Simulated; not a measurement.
# Ge2Tl2Sr, PBE: a self-consistent calculation at fixed positions

Program: an electronic-structure code (development build), plane waves with its own PAW datasets. The cell is a known structure type with other elements put in, at an estimated volume. It was generated, and needn't be a real material.

## Input

Lengths are in Å, energies in eV and positions fractional. Keys for the starting density, mixing and convergence are left out.

```yaml
crystal:
  lattice:
    - [0.0, 4.762798, 0.0]
    - [4.762798, 0.0, 0.0]
    - [2.381399, 2.381399, -5.806332]
  atoms:
    - { symbol: Ge, position: [0.386, 0.386, 0.228] }
    - { symbol: Ge, position: [0.614, 0.614, 0.772] }
    - { symbol: Tl, position: [0.75, 0.25, 0.5] }
    - { symbol: Tl, position: [0.25, 0.75, 0.5] }
    - { symbol: Sr, position: [0.0, 0.0, 0.0] }
kpoints:
  mp_grid: { grid: [4, 4, 3], shift: [0.0, 0.0, 0.5] }
magnetization:
  spin_polarized: false
scf:
  occupations: { method: fermi_dirac }
  lower_state_search: "off"
hamiltonian:
  pseudopotentials: { kind: paw }
  xc: pbe
basis:
  ecutwfc: 420
```

## Result

- Free energy: -35022.8710 eV per cell, -7004.5742 eV per atom (its zero depends on the PAW datasets)
- Energy extrapolated to zero smearing: -35022.8253 eV per cell
- Valence electrons: 64
- k-points at the start of the run: 17
- Spin: not polarised

Electrons near each atom are the smooth valence density's integral over a sphere (radii in Å: Ge 1.40, Tl 1.40, Sr 1.40). The spheres may overlap, only waves up to 11 Å⁻¹ are summed, and the values aren't ionic charges.

| Atom | Electrons |
|---|---|
| Ge 1 | 12.90 |
| Ge 2 | 12.90 |
| Tl 3 | 11.36 |
| Tl 4 | 11.36 |
| Sr 5 | 8.03 |

Long-wave Fourier components of the smooth valence density, as its integral over the cell times exp(-iG·r), in electrons:

| h k l | d, Å | Re | Im |
|---|---|---|---|
| 0 0 1 | 5.806 | -10.4 | 0.00 |
| 0 1 0 | 4.407 | -10.9 | 0.00 |
| 0 1 1 | 4.407 | -10.9 | 0.00 |
| 1 0 0 | 4.407 | -10.9 | 0.00 |
| 1 0 1 | 4.407 | -10.9 | 0.00 |
| 1 1 1 | 3.368 | 10.2 | 0.00 |
| 1 -1 0 | 3.368 | 10.2 | 0.00 |
| 0 1 2 | 3.004 | 15.2 | 0.00 |
| 0 1 -1 | 3.004 | 15.2 | 0.00 |
| 1 0 2 | 3.004 | 15.2 | 0.00 |
| 1 0 -1 | 3.004 | 15.2 | 0.00 |
| 1 1 0 | 2.913 | 20.4 | 0.00 |
| 1 1 2 | 2.913 | 20.4 | 0.00 |
| 1 -1 1 | 2.913 | 20.4 | 0.00 |

This state isn't known to be the ground state.
